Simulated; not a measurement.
# AgBiLi2Na4I2Br2, PBE: a self-consistent calculation at fixed positions

Program: an electronic-structure code (development build), plane waves with its own PAW datasets. The cell is a stack of two films. It was generated, and needn't be a real material.

## Input

Lengths are in Å, energies in eV and positions fractional. Keys for the starting density, mixing and convergence are left out.

```yaml
crystal:
  lattice:
    - [6.879488, -0.030987, 0.106064]
    - [-0.020401, 4.429274, -0.122137]
    - [0.154379, -0.27002, 10.256073]
  atoms:
    - { symbol: Ag, position: [0.936093, 0.709163, 0.114527] }
    - { symbol: Bi, position: [0.192206, 0.191149, 0.111324] }
    - { symbol: Li, position: [0.704769, 0.211145, 0.11924] }
    - { symbol: Li, position: [0.438925, 0.709121, 0.105494] }
    - { symbol: Na, position: [0.785913, 0.558934, 0.324208] }
    - { symbol: Na, position: [0.253331, 0.086515, 0.352934] }
    - { symbol: Na, position: [0.780118, 0.596421, 0.716482] }
    - { symbol: Na, position: [0.236967, 0.08199, 0.701897] }
    - { symbol: I, position: [0.42258, 0.576857, 0.888841] }
    - { symbol: I, position: [0.57634, 0.069133, 0.517477] }
    - { symbol: Br, position: [0.928846, 0.064144, 0.895986] }
    - { symbol: Br, position: [0.081584, 0.578117, 0.527773] }
kpoints:
  mp_grid: { grid: [3, 4, 2], shift: [0.5, 0.0, 0.0] }
magnetization:
  spin_polarized: false
scf:
  occupations: { method: fermi_dirac }
  lower_state_search: "off"
hamiltonian:
  pseudopotentials: { kind: paw }
  xc: pbe
basis:
  ecutwfc: 420
```

## Result

- Free energy: -46941.4307 eV per cell, -3911.7859 eV per atom (its zero depends on the PAW datasets)
- Energy extrapolated to zero smearing: -46941.3615 eV per cell
- Valence electrons: 124
- k-points at the start of the run: 14
- Spin: not polarised

Electrons near each atom are the smooth valence density's integral over a sphere (radii in Å: Ag 1.40, Bi 1.40, Li 1.40, Na 1.40, I 1.40, Br 1.40). The spheres may overlap, only waves up to 11 Å⁻¹ are summed, and the values aren't ionic charges.

| Atom | Electrons |
|---|---|
| Ag 1 | 18.11 |
| Bi 2 | 12.95 |
| Li 3 | 2.57 |
| Li 4 | 3.04 |
| Na 5 | 8.38 |
| Na 6 | 8.40 |
| Na 7 | 8.25 |
| Na 8 | 8.25 |
| I 9 | 15.21 |
| I 10 | 15.18 |
| Br 11 | 6.13 |
| Br 12 | 6.12 |

Long-wave Fourier components of the smooth valence density, as its integral over the cell times exp(-iG·r), in electrons:

| h k l | d, Å | Re | Im |
|---|---|---|---|
| 0 0 1 | 10.241 | 10.4 | -5.45 |
| 1 0 0 | 6.877 | 5.02 | -4.61 |
| 1 0 1 | 5.790 | 14.8 | -24.5 |
| 1 0 -1 | 5.631 | 12.4 | 8.24 |
| 0 0 2 | 5.121 | 6.82 | -12.4 |
| 0 1 0 | 4.424 | 0.11 | 5.40 |
| 1 0 2 | 4.168 | -6.99 | -21.5 |
| 0 1 -1 | 4.143 | -13.9 | 14.2 |
| 1 0 -2 | 4.049 | -11.3 | 19.9 |
| 0 1 1 | 3.985 | -14.7 | 8.68 |
| 1 -1 0 | 3.734 | 14.5 | -24.7 |
| 1 1 0 | 3.708 | -22.6 | -6.14 |
| 1 -1 1 | 3.580 | 9.70 | 10.7 |
| 1 1 -1 | 3.519 | 14.9 | -15.4 |

This state isn't known to be the ground state.
